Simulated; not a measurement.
# Cs3AlF6, PBE: a self-consistent calculation at fixed positions

Program: an electronic-structure code (development build), plane waves with its own PAW datasets. The cell is strained, with displaced atoms. It was generated, and needn't be a real material.

## Input

Lengths are in Å, energies in eV and positions fractional. Keys for the starting density, mixing and convergence are left out.

```yaml
crystal:
  lattice:
    - [0.026456, 4.762007, 4.801307]
    - [4.819198, 0.005209, 4.822555]
    - [4.824143, 4.7882, 0.000264]
  atoms:
    - { symbol: Cs, position: [0.738047, 0.76803, 0.766721] }
    - { symbol: Cs, position: [0.280814, 0.20799, 0.250786] }
    - { symbol: Cs, position: [0.973511, 0.002329, 0.991427] }
    - { symbol: Al, position: [0.508699, 0.506997, 0.525025] }
    - { symbol: F, position: [0.295399, 0.705737, 0.725357] }
    - { symbol: F, position: [0.681332, 0.293748, 0.688701] }
    - { symbol: F, position: [0.69544, 0.291615, 0.311724] }
    - { symbol: F, position: [0.34787, 0.665042, 0.275303] }
    - { symbol: F, position: [0.694806, 0.691013, 0.303573] }
    - { symbol: F, position: [0.321902, 0.285698, 0.702397] }
kpoints:
  mp_grid: { grid: [3, 3, 3], shift: [0.5, 0.0, 0.5] }
magnetization:
  spin_polarized: false
scf:
  occupations: { method: fermi_dirac }
  lower_state_search: "off"
hamiltonian:
  pseudopotentials: { kind: paw }
  xc: pbe
basis:
  ecutwfc: 420
```

## Result

- Free energy: -22413.2515 eV per cell, -2241.3251 eV per atom (its zero depends on the PAW datasets)
- Energy extrapolated to zero smearing: -22413.2515 eV per cell
- Valence electrons: 72
- k-points at the start of the run: 14
- Spin: not polarised

Electrons near each atom are the smooth valence density's integral over a sphere (radii in Å: Cs 1.40, Al 1.40, F 0.96). The spheres may overlap, only waves up to 11 Å⁻¹ are summed, and the values aren't ionic charges.

| Atom | Electrons |
|---|---|
| Cs 1 | 6.68 |
| Cs 2 | 6.68 |
| Cs 3 | 6.72 |
| Al 4 | 4.06 |
| F 5 | 6.71 |
| F 6 | 6.81 |
| F 7 | 6.69 |
| F 8 | 6.69 |
| F 9 | 6.75 |
| F 10 | 6.70 |

Long-wave Fourier components of the smooth valence density, as its integral over the cell times exp(-iG·r), in electrons:

| h k l | d, Å | Re | Im |
|---|---|---|---|
| 1 1 1 | 5.552 | -9.68 | 0.97 |
| 0 0 1 | 5.552 | -5.99 | 0.53 |
| 0 1 0 | 5.544 | -5.68 | -0.92 |
| 1 0 0 | 5.511 | -13.0 | 1.96 |
| 1 1 0 | 4.812 | 11.7 | 1.34 |
| 0 1 1 | 4.808 | 10.5 | 4.82 |
| 1 0 1 | 4.772 | 12.6 | -0.01 |
| 1 2 1 | 3.409 | 3.28 | 4.16 |
| 1 1 2 | 3.398 | 4.15 | -0.55 |
| 0 1 -1 | 3.396 | 4.59 | 1.22 |
| 1 0 -1 | 3.394 | 4.22 | -3.02 |
| 2 1 1 | 3.381 | 7.57 | -0.14 |
| 1 -1 0 | 3.376 | 6.09 | -0.41 |
| 1 2 2 | 2.905 | 5.40 | -1.85 |

This state isn't known to be the ground state.
